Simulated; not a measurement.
# Be6Se6F12Pt2K4, a composed functional: a self-consistent calculation at fixed positions

Program: an electronic-structure code (development build), plane waves with its own PAW datasets. The cell is a stack of two films. It was generated, and needn't be a real material.

## Input

Lengths are in Å, energies in eV and positions fractional. Keys for the starting density, mixing and convergence are left out.

```yaml
crystal:
  lattice:
    - [4.063587, 0.030533, 0.005833]
    - [0.040203, 5.272352, 0.036547]
    - [0.030445, 0.144872, 20.979855]
  atoms:
    - { symbol: Be, position: [0.477667, 0.225552, 0.033432] }
    - { symbol: Be, position: [0.980001, 0.7234, 0.100933] }
    - { symbol: Be, position: [0.470002, 0.221314, 0.173372] }
    - { symbol: Be, position: [0.965362, 0.72871, 0.238131] }
    - { symbol: Be, position: [0.469282, 0.22918, 0.307082] }
    - { symbol: Be, position: [0.97418, 0.719845, 0.375198] }
    - { symbol: Se, position: [0.974531, 0.473787, 0.035248] }
    - { symbol: Se, position: [0.480445, 0.967284, 0.102507] }
    - { symbol: Se, position: [0.971596, 0.48202, 0.170616] }
    - { symbol: Se, position: [0.468566, 0.981534, 0.242627] }
    - { symbol: Se, position: [0.96705, 0.471121, 0.306118] }
    - { symbol: Se, position: [0.475528, 0.975852, 0.373242] }
    - { symbol: F, position: [0.230965, 0.274326, 0.518731] }
    - { symbol: F, position: [0.223137, 0.774128, 0.798473] }
    - { symbol: F, position: [0.224348, 0.05651, 0.647829] }
    - { symbol: F, position: [0.22246, 0.554454, 0.922528] }
    - { symbol: F, position: [0.215362, 0.823514, 0.518684] }
    - { symbol: F, position: [0.220941, 0.318819, 0.796918] }
    - { symbol: F, position: [0.716358, 0.821686, 0.603627] }
    - { symbol: F, position: [0.718485, 0.338604, 0.883526] }
    - { symbol: F, position: [0.717409, 0.269187, 0.601204] }
    - { symbol: F, position: [0.726478, 0.776422, 0.883324] }
    - { symbol: F, position: [0.723568, 0.061897, 0.473542] }
    - { symbol: F, position: [0.707578, 0.551534, 0.753034] }
    - { symbol: Pt, position: [0.964234, 0.054454, 0.559724] }
    - { symbol: Pt, position: [0.982721, 0.558022, 0.836813] }
    - { symbol: K, position: [0.710153, 0.550888, 0.468716] }
    - { symbol: K, position: [0.715955, 0.049131, 0.746153] }
    - { symbol: K, position: [0.223454, 0.560103, 0.652818] }
    - { symbol: K, position: [0.244723, 0.046331, 0.932555] }
kpoints:
  mp_grid: { grid: [5, 4, 1], shift: [0.0, 0.5, 0.0] }
magnetization:
  spin_polarized: false
scf:
  occupations: { method: fermi_dirac }
  lower_state_search: "off"
hamiltonian:
  pseudopotentials: { kind: paw }
  xc: { exchange: r2scan, correlation: pbe }
basis:
  ecutwfc: 500
```

## Result

- Free energy: -74384.8621 eV per cell, -2479.4954 eV per atom (its zero depends on the PAW datasets)
- Energy extrapolated to zero smearing: -74384.8589 eV per cell
- Valence electrons: 264
- k-points at the start of the run: 10
- Spin: not polarised

Electrons near each atom are the smooth valence density's integral over a sphere (radii in Å: Be 1.31, Se 1.40, F 0.96, Pt 1.40, K 1.40). The spheres may overlap, only waves up to 11 Å⁻¹ are summed, and the values aren't ionic charges.

| Atom | Electrons |
|---|---|
| Be 1 | 1.93 |
| Be 2 | 2.76 |
| Be 3 | 2.59 |
| Be 4 | 2.66 |
| Be 5 | 2.86 |
| Be 6 | 1.96 |
| Se 7 | 15.32 |
| Se 8 | 15.46 |
| Se 9 | 15.58 |
| Se 10 | 15.63 |
| Se 11 | 15.50 |
| Se 12 | 15.35 |
| F 13 | 6.87 |
| F 14 | 6.98 |
| F 15 | 6.71 |
| F 16 | 6.72 |
| F 17 | 6.88 |
| F 18 | 6.88 |
| F 19 | 6.85 |
| F 20 | 6.84 |
| F 21 | 6.94 |
| F 22 | 6.85 |
| F 23 | 6.71 |
| F 24 | 6.72 |
| Pt 25 | 18.50 |
| Pt 26 | 18.57 |
| K 27 | 7.90 |
| K 28 | 7.85 |
| K 29 | 7.85 |
| K 30 | 7.87 |

Long-wave Fourier components of the smooth valence density, as its integral over the cell times exp(-iG·r), in electrons:

| h k l | d, Å | Re | Im |
|---|---|---|---|
| 0 0 1 | 20.978 | -6.16 | 9.76 |
| 0 0 2 | 10.489 | -3.95 | -0.24 |
| 0 0 3 | 6.993 | -30.1 | 20.8 |
| 0 1 0 | 5.271 | -0.06 | 0.87 |
| 0 0 4 | 5.245 | -12.6 | -37.4 |
| 0 1 1 | 5.129 | -40.8 | -4.56 |
| 0 1 -1 | 5.096 | -34.9 | 19.3 |
| 0 1 2 | 4.737 | 4.98 | -27.7 |
| 0 1 -2 | 4.684 | 25.5 | 11.6 |
| 0 1 3 | 4.238 | 11.7 | 0.50 |
| 0 0 5 | 4.196 | -3.53 | -0.06 |
| 0 1 -3 | 4.182 | -1.68 | -11.4 |
| 1 0 0 | 4.063 | 23.0 | 4.79 |
| 1 0 1 | 3.991 | 8.80 | 10.4 |

This state isn't known to be the ground state.
